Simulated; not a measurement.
# Sc3Cu, a composed functional: a self-consistent calculation at fixed positions

Program: an electronic-structure code (development build), plane waves with its own PAW datasets. The cell is a known structure type with other elements put in, then strained and with its atoms displaced. It was generated, and needn't be a real material.

## Input

Lengths are in Å, energies in eV and positions fractional. Keys for the starting density, mixing and convergence are left out.

```yaml
crystal:
  lattice:
    - [4.363755, -0.038965, -0.002827]
    - [-0.038965, 4.349885, -0.028519]
    - [-0.002827, -0.028519, 4.35418]
  atoms:
    - { symbol: Sc, position: [0.021138, 0.475771, 0.484835], spin: 0.0 }
    - { symbol: Sc, position: [0.571872, 0.05141, 0.525606], spin: 0.0 }
    - { symbol: Sc, position: [0.595533, 0.475291, 0.996443], spin: 0.0 }
    - { symbol: Cu, position: [0.025501, 0.05354, 0.999918], spin: 1.0 }
kpoints:
  mp_grid: { grid: [4, 4, 4], shift: [0, 0, 0] }
magnetization:
  spin_polarized: true
scf:
  occupations: { method: fermi_dirac }
hamiltonian:
  pseudopotentials: { kind: paw }
  xc: { preset: r2scan0, exx: 0.13 }
basis:
  ecutwfc: 500
```

## Result

- Free energy: -13049.5945 eV per cell, -3262.3986 eV per atom (its zero depends on the PAW datasets)
- Energy extrapolated to zero smearing: -13049.5747 eV per cell
- Valence electrons: 52
- k-points at the start of the run: 36
- Spin: collinear
- Total spin moment of the cell: about -2.0 μB

Electrons near each atom are the smooth valence density's integral over a sphere (radii in Å: Sc 1.40, Cu 1.40). The spheres may overlap, only waves up to 11 Å⁻¹ are summed, and the values aren't ionic charges. The spin moments are the program's own, from other spheres that don't overlap.

| Atom | Electrons | Spin moment, μB |
|---|---|---|
| Sc 1 | 9.57 | -0.40 |
| Sc 2 | 9.57 | -0.41 |
| Sc 3 | 9.61 | -0.35 |
| Cu 4 | 18.54 | -0.06 |

Long-wave Fourier components of the smooth valence density, as its integral over the cell times exp(-iG·r), in electrons:

| h k l | d, Å | Re | Im |
|---|---|---|---|
| 1 0 0 | 4.363 | 10.5 | 4.50 |
| 0 0 1 | 4.354 | 8.63 | 0.73 |
| 0 1 0 | 4.349 | 7.33 | -10.7 |
| 1 -1 0 | 3.108 | 6.78 | 0.81 |
| 0 1 -1 | 3.097 | 7.77 | -4.31 |
| 1 0 -1 | 3.084 | 9.37 | 0.91 |
| 1 0 1 | 3.080 | 8.16 | -2.32 |
| 0 1 1 | 3.057 | 8.28 | -1.50 |
| 1 1 0 | 3.053 | 7.91 | -5.46 |
| 1 -1 1 | 2.540 | 27.5 | -3.68 |
| 1 -1 -1 | 2.520 | 27.1 | -3.13 |
| 1 1 -1 | 2.512 | 25.9 | -12.1 |
| 1 1 1 | 2.488 | 24.6 | -12.0 |
| 2 0 0 | 2.182 | 20.3 | -12.9 |

This state isn't known to be the ground state.
